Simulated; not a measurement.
# K8F7, r2SCAN: a self-consistent calculation at fixed positions

Program: an electronic-structure code (development build), plane waves with its own PAW datasets. The cell is a crystal's, with a point defect. It was generated, and needn't be a real material.

## Input

Lengths are in Å, energies in eV and positions fractional. Keys for the starting density, mixing and convergence are left out.

```yaml
crystal:
  lattice:
    - [0.0, 5.40206175, 5.40206175]
    - [5.40206175, 0.0, 5.40206175]
    - [5.40206175, 5.40206175, 0.0]
  atoms:
    - { symbol: K, position: [0.0, 0.0, 0.0] }
    - { symbol: K, position: [0.0, 0.0, 0.5], spin: 0.1667 }
    - { symbol: K, position: [0.0, 0.5, 0.0], spin: 0.1667 }
    - { symbol: K, position: [0.0, 0.5, 0.5], spin: 0.1667 }
    - { symbol: K, position: [0.5, 0.0, 0.0], spin: 0.1667 }
    - { symbol: K, position: [0.5, 0.0, 0.5], spin: 0.1667 }
    - { symbol: K, position: [0.5, 0.5, 0.0], spin: 0.1667 }
    - { symbol: K, position: [0.5, 0.5, 0.5] }
    - { symbol: F, position: [0.25, 0.25, 0.25] }
    - { symbol: F, position: [0.25, 0.25, 0.75] }
    - { symbol: F, position: [0.25, 0.75, 0.25] }
    - { symbol: F, position: [0.25, 0.75, 0.75] }
    - { symbol: F, position: [0.75, 0.25, 0.25] }
    - { symbol: F, position: [0.75, 0.25, 0.75] }
    - { symbol: F, position: [0.75, 0.75, 0.25] }
kpoints:
  mp_grid: { grid: [3, 3, 3], shift: [0.0, 0.0, 0.0] }
magnetization:
  spin_polarized: true
scf:
  occupations: { method: fermi_dirac }
hamiltonian:
  pseudopotentials: { kind: paw }
  xc: r2scan
basis:
  ecutwfc: 500
```

## Result

- Free energy: -18028.0105 eV per cell, -1201.8674 eV per atom (its zero depends on the PAW datasets)
- Energy extrapolated to zero smearing: -18028.0072 eV per cell
- Valence electrons: 121
- k-points at the start of the run: 4
- Spin: collinear
- Total spin moment of the cell: about 1.0 μB

Electrons near each atom are the smooth valence density's integral over a sphere (radii in Å: K 1.40, F 0.96). The spheres may overlap, only waves up to 11 Å⁻¹ are summed, and the values aren't ionic charges. The spin moments are the program's own, from other spheres that don't overlap.

| Atom | Electrons | Spin moment, μB |
|---|---|---|
| K 1 | 7.86 | 0.00 |
| K 2 | 7.86 | 0.02 |
| K 3 | 7.86 | 0.02 |
| K 4 | 7.86 | 0.02 |
| K 5 | 7.86 | 0.02 |
| K 6 | 7.86 | 0.02 |
| K 7 | 7.86 | 0.02 |
| K 8 | 7.86 | 0.00 |
| F 9 | 6.71 | 0.01 |
| F 10 | 6.71 | 0.00 |
| F 11 | 6.71 | 0.00 |
| F 12 | 6.71 | 0.00 |
| F 13 | 6.71 | 0.00 |
| F 14 | 6.71 | 0.00 |
| F 15 | 6.71 | 0.00 |

Long-wave Fourier components of the smooth valence density, as its integral over the cell times exp(-iG·r), in electrons:

| h k l | d, Å | Re | Im |
|---|---|---|---|
| 0 0 1 | 6.238 | 0.00 | -6.68 |
| 0 1 0 | 6.238 | 0.00 | -6.68 |
| 1 0 0 | 6.238 | 0.00 | -6.68 |
| 1 1 1 | 6.238 | 0.00 | 6.68 |
| 0 1 1 | 5.402 | 6.58 | 0.00 |
| 1 0 1 | 5.402 | 6.58 | 0.00 |
| 1 1 0 | 5.402 | 6.58 | 0.00 |
| 0 1 -1 | 3.820 | -6.07 | 0.00 |
| 1 0 -1 | 3.820 | -6.07 | 0.00 |
| 1 1 2 | 3.820 | -6.07 | 0.00 |
| 1 2 1 | 3.820 | -6.07 | 0.00 |
| 1 -1 0 | 3.820 | -6.07 | 0.00 |
| 2 1 1 | 3.820 | -6.07 | 0.00 |
| 0 1 2 | 3.258 | 0.00 | 5.73 |

This state isn't known to be the ground state.
